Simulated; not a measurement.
# SrAs2Se5, a composed functional: a self-consistent calculation at fixed positions

Program: an electronic-structure code (development build), plane waves with its own PAW datasets. The cell is a crystal's, with a point defect. It was generated, and needn't be a real material.

## Input

Lengths are in Å, energies in eV and positions fractional. Keys for the starting density, mixing and convergence are left out.

```yaml
crystal:
  lattice:
    - [3.154596, 5.436181, 0.085639]
    - [-3.173875, 5.447312, 0.073867]
    - [0.011981, 0.093724, 6.493239]
  atoms:
    - { symbol: Sr, position: [0.996021, 0.002121, 0.996912] }
    - { symbol: As, position: [0.335964, 0.332789, 0.509671] }
    - { symbol: As, position: [0.662582, 0.666085, 0.494814] }
    - { symbol: Se, position: [0.99924, 0.37368, 0.31024] }
    - { symbol: Se, position: [0.620467, 0.005406, 0.301279] }
    - { symbol: Se, position: [0.991745, 0.626192, 0.705829] }
    - { symbol: Se, position: [0.623333, 0.380125, 0.706363] }
    - { symbol: Se, position: [0.381937, 0.99811, 0.701252] }
kpoints:
  mp_grid: { grid: [4, 4, 3], shift: [0.5, 0.5, 0.5] }
magnetization:
  spin_polarized: false
scf:
  occupations: { method: gaussian, width: 0.1489 }
  lower_state_search: "off"
hamiltonian:
  pseudopotentials: { kind: paw }
  xc: { exchange: { rpw86: 0.74, slater: 0.26 }, correlation: pbesol }
basis:
  ecutwfc: 420
```

## Result

- Free energy: -40592.5544 eV per cell, -5074.0693 eV per atom (its zero depends on the PAW datasets)
- Energy extrapolated to zero smearing: -40592.5304 eV per cell
- Valence electrons: 120
- k-points at the start of the run: 24
- Spin: not polarised

Electrons near each atom are the smooth valence density's integral over a sphere (radii in Å: Sr 1.40, As 1.40, Se 1.40). The spheres may overlap, only waves up to 11 Å⁻¹ are summed, and the values aren't ionic charges.

| Atom | Electrons |
|---|---|
| Sr 1 | 8.03 |
| As 2 | 14.44 |
| As 3 | 14.47 |
| Se 4 | 15.15 |
| Se 5 | 15.18 |
| Se 6 | 15.11 |
| Se 7 | 15.16 |
| Se 8 | 15.19 |

Long-wave Fourier components of the smooth valence density, as its integral over the cell times exp(-iG·r), in electrons:

| h k l | d, Å | Re | Im |
|---|---|---|---|
| 0 0 1 | 6.491 | -41.2 | 15.1 |
| 0 1 0 | 5.479 | -7.30 | -10.2 |
| 1 0 0 | 5.462 | -8.41 | 11.0 |
| 1 1 0 | 5.440 | -31.3 | -0.51 |
| 1 1 1 | 4.230 | 25.2 | 12.5 |
| 1 0 1 | 4.216 | 27.0 | -11.3 |
| 0 1 1 | 4.210 | 9.84 | -6.08 |
| 0 1 -1 | 4.164 | 26.9 | 12.6 |
| 1 0 -1 | 4.143 | 9.90 | 6.09 |
| 1 1 -1 | 4.111 | 25.9 | -10.3 |
| 0 0 2 | 3.246 | -20.3 | -4.17 |
| 1 -1 0 | 3.164 | -6.19 | -11.4 |
| 1 2 0 | 3.151 | 1.49 | -6.91 |
| 2 1 0 | 3.142 | 2.14 | 7.59 |

This state isn't known to be the ground state.
